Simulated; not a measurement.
# YIr3Si, r2SCAN: a self-consistent calculation at fixed positions

Program: an electronic-structure code (development build), plane waves with its own PAW datasets. The cell is a known structure type with other elements put in, at an estimated volume. It was generated, and needn't be a real material.

## Input

Lengths are in Å, energies in eV and positions fractional. Keys for the starting density, mixing and convergence are left out.

```yaml
crystal:
  lattice:
    - [4.41708, 0.0, 0.0]
    - [0.0, 4.41708, 0.0]
    - [0.0, 0.0, 4.41708]
  atoms:
    - { symbol: "Y", position: [0.0, 0.0, 0.0] }
    - { symbol: Ir, position: [0.0, 0.5, 0.5] }
    - { symbol: Ir, position: [0.5, 0.0, 0.5] }
    - { symbol: Ir, position: [0.5, 0.5, 0.0] }
    - { symbol: Si, position: [0.5, 0.5, 0.5] }
kpoints:
  mp_grid: { grid: [4, 4, 4], shift: [0.5, 0.5, 0.5] }
magnetization:
  spin_polarized: false
scf:
  occupations: { method: fermi_dirac }
  lower_state_search: "off"
hamiltonian:
  pseudopotentials: { kind: paw }
  xc: r2scan
basis:
  ecutwfc: 500
```

## Result

- Free energy: -40346.6804 eV per cell, -8069.3361 eV per atom (its zero depends on the PAW datasets)
- Energy extrapolated to zero smearing: -40346.6666 eV per cell
- Valence electrons: 66
- k-points at the start of the run: 4
- Spin: not polarised

Electrons near each atom are the smooth valence density's integral over a sphere (radii in Å: Y 1.40, Ir 1.40, Si 1.40). The spheres may overlap, only waves up to 11 Å⁻¹ are summed, and the values aren't ionic charges.

| Atom | Electrons |
|---|---|
| Y 1 | 8.76 |
| Ir 2 | 16.19 |
| Ir 3 | 16.19 |
| Ir 4 | 16.19 |
| Si 5 | 5.59 |

Long-wave Fourier components of the smooth valence density, as its integral over the cell times exp(-iG·r), in electrons:

| h k l | d, Å | Re | Im |
|---|---|---|---|
| 0 0 1 | 4.417 | -7.99 | 0.00 |
| 0 1 0 | 4.417 | -7.99 | 0.00 |
| 1 0 0 | 4.417 | -7.99 | 0.00 |
| 0 1 1 | 3.123 | -3.80 | 0.00 |
| 0 1 -1 | 3.123 | -3.80 | 0.00 |
| 1 0 1 | 3.123 | -3.80 | 0.00 |
| 1 0 -1 | 3.123 | -3.80 | 0.00 |
| 1 1 0 | 3.123 | -3.80 | 0.00 |
| 1 -1 0 | 3.123 | -3.80 | 0.00 |
| 1 1 1 | 2.550 | 28.5 | 0.00 |
| 1 1 -1 | 2.550 | 28.5 | 0.00 |
| 1 -1 1 | 2.550 | 28.5 | 0.00 |
| 1 -1 -1 | 2.550 | 28.5 | 0.00 |
| 0 0 2 | 2.208 | 23.9 | 0.00 |

This state isn't known to be the ground state.
